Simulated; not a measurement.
# Mn2Sb2Se4Br2, r2SCAN: a self-consistent calculation at fixed positions

Program: an electronic-structure code (development build), plane waves with its own PAW datasets. The cell is a known structure type with other elements put in, then strained and with its atoms displaced. It was generated, and needn't be a real material.

## Input

Lengths are in Å, energies in eV and positions fractional. Keys for the starting density, mixing and convergence are left out.

```yaml
crystal:
  lattice:
    - [-0.015344, 4.023453, -0.007605]
    - [6.662841, -2.036967, 0.019675]
    - [0.151734, 0.018259, -9.938335]
  atoms:
    - { symbol: Mn, position: [0.979935, 0.992645, 0.479769] }
    - { symbol: Sb, position: [0.23987, 0.6067, 0.783733] }
    - { symbol: Sb, position: [0.729789, 0.406353, 0.171278] }
    - { symbol: Se, position: [0.899351, 0.84022, 0.797503] }
    - { symbol: Se, position: [0.093967, 0.15874, 0.273254] }
    - { symbol: Br, position: [0.386122, 0.768675, 0.431097] }
    - { symbol: Br, position: [0.72946, 0.323002, 0.553755] }
    - { symbol: Se, position: [0.366644, 0.729221, 0.033847] }
    - { symbol: Se, position: [0.622232, 0.231993, 0.938952] }
    - { symbol: Mn, position: [0.002455, 0.013582, 0.995021] }
kpoints:
  mp_grid: { grid: [5, 3, 2], shift: [0.5, 0.5, 0.0] }
magnetization:
  spin_polarized: false
scf:
  occupations: { method: fermi_dirac }
  lower_state_search: "off"
hamiltonian:
  pseudopotentials: { kind: paw }
  xc: r2scan
basis:
  ecutwfc: 500
```

## Result

- Free energy: -48303.3592 eV per cell, -4830.3359 eV per atom (its zero depends on the PAW datasets)
- Energy extrapolated to zero smearing: -48303.1755 eV per cell
- Valence electrons: 138
- k-points at the start of the run: 16
- Spin: not polarised

Electrons near each atom are the smooth valence density's integral over a sphere (radii in Å: Mn 1.40, Sb 1.40, Se 1.40, Br 1.40). The spheres may overlap, only waves up to 11 Å⁻¹ are summed, and the values aren't ionic charges.

| Atom | Electrons |
|---|---|
| Mn 1 | 14.10 |
| Sb 2 | 13.04 |
| Sb 3 | 12.87 |
| Se 4 | 15.26 |
| Se 5 | 15.04 |
| Br 6 | 6.09 |
| Br 7 | 6.02 |
| Se 8 | 14.98 |
| Se 9 | 15.03 |
| Mn 10 | 14.34 |

Long-wave Fourier components of the smooth valence density, as its integral over the cell times exp(-iG·r), in electrons:

| h k l | d, Å | Re | Im |
|---|---|---|---|
| 0 0 1 | 9.939 | 29.2 | 1.41 |
| 0 1 0 | 6.654 | 19.8 | 0.83 |
| 0 1 1 | 5.563 | -28.5 | 0.20 |
| 0 1 -1 | 5.497 | 20.0 | 4.47 |
| 0 0 2 | 4.969 | 13.2 | 15.2 |
| 0 1 2 | 4.006 | 19.6 | 17.0 |
| 0 1 -2 | 3.957 | 24.3 | -16.5 |
| 1 -1 0 | 3.859 | 10.7 | 2.63 |
| 1 0 0 | 3.843 | 22.2 | 2.45 |
| 1 -1 -1 | 3.598 | -12.8 | 2.32 |
| 1 -1 1 | 3.598 | -12.0 | -8.95 |
| 1 0 1 | 3.593 | -13.7 | 1.32 |
| 1 0 -1 | 3.576 | -9.62 | 2.23 |
| 0 2 0 | 3.327 | -9.92 | -3.42 |

This state isn't known to be the ground state.
